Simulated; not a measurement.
# Mg2Gd2C, r2SCAN: a self-consistent calculation at fixed positions

Program: an electronic-structure code (development build), plane waves with its own PAW datasets. The cell is a known structure type with other elements put in, then strained and with its atoms displaced. It was generated, and needn't be a real material.

## Input

Lengths are in Å, energies in eV and positions fractional. Keys for the starting density, mixing and convergence are left out.

```yaml
crystal:
  lattice:
    - [1.786975, 3.158606, -0.011793]
    - [-1.81233, 3.173245, -0.026215]
    - [0.036251, -0.055157, 8.834347]
  atoms:
    - { symbol: Mg, position: [0.336425, 0.331455, 0.836425] }
    - { symbol: Mg, position: [0.681323, 0.649667, 0.164214] }
    - { symbol: Gd, position: [0.335123, 0.345254, 0.351508] }
    - { symbol: Gd, position: [0.689594, 0.657141, 0.649006] }
    - { symbol: C, position: [0.016146, 0.983654, 0.493891] }
kpoints:
  mp_grid: { grid: [6, 6, 2], shift: [0.0, 0.5, 0.0] }
magnetization:
  spin_polarized: false
scf:
  occupations: { method: fermi_dirac, width: 0.031 }
  lower_state_search: standard
hamiltonian:
  pseudopotentials: { kind: paw }
  xc: r2scan
basis:
  ecutwfc: 500
```

## Result

- Free energy: -22776.9118 eV per cell, -4555.3824 eV per atom (its zero depends on the PAW datasets)
- Energy extrapolated to zero smearing: -22776.9018 eV per cell
- Valence electrons: 60
- k-points at the start of the run: 36
- Spin: not polarised

Electrons near each atom are the smooth valence density's integral over a sphere (radii in Å: Mg 1.40, Gd 1.40, C 1.06). The spheres may overlap, only waves up to 11 Å⁻¹ are summed, and the values aren't ionic charges.

| Atom | Electrons |
|---|---|
| Mg 1 | 9.07 |
| Mg 2 | 9.05 |
| Gd 3 | 16.21 |
| Gd 4 | 16.16 |
| C 5 | 3.72 |

Long-wave Fourier components of the smooth valence density, as its integral over the cell times exp(-iG·r), in electrons:

| h k l | d, Å | Re | Im |
|---|---|---|---|
| 0 0 1 | 8.834 | -14.0 | -0.14 |
| 0 0 2 | 4.417 | -12.5 | 0.33 |
| 1 1 0 | 3.166 | -15.3 | 0.92 |
| 0 1 0 | 3.140 | -17.2 | -0.09 |
| 1 0 0 | 3.118 | -13.6 | 0.84 |
| 1 1 -1 | 2.992 | -3.78 | 0.81 |
| 0 1 -1 | 2.971 | 4.46 | -1.15 |
| 1 1 1 | 2.969 | 4.23 | -1.92 |
| 0 1 1 | 2.946 | -3.10 | 0.05 |
| 0 0 3 | 2.945 | 3.20 | -0.31 |
| 1 0 1 | 2.941 | -4.58 | 0.48 |
| 1 0 -1 | 2.939 | 4.02 | -0.46 |
| 1 1 -2 | 2.588 | 33.0 | -1.51 |
| 0 1 -2 | 2.575 | -15.8 | -0.30 |

This state isn't known to be the ground state.
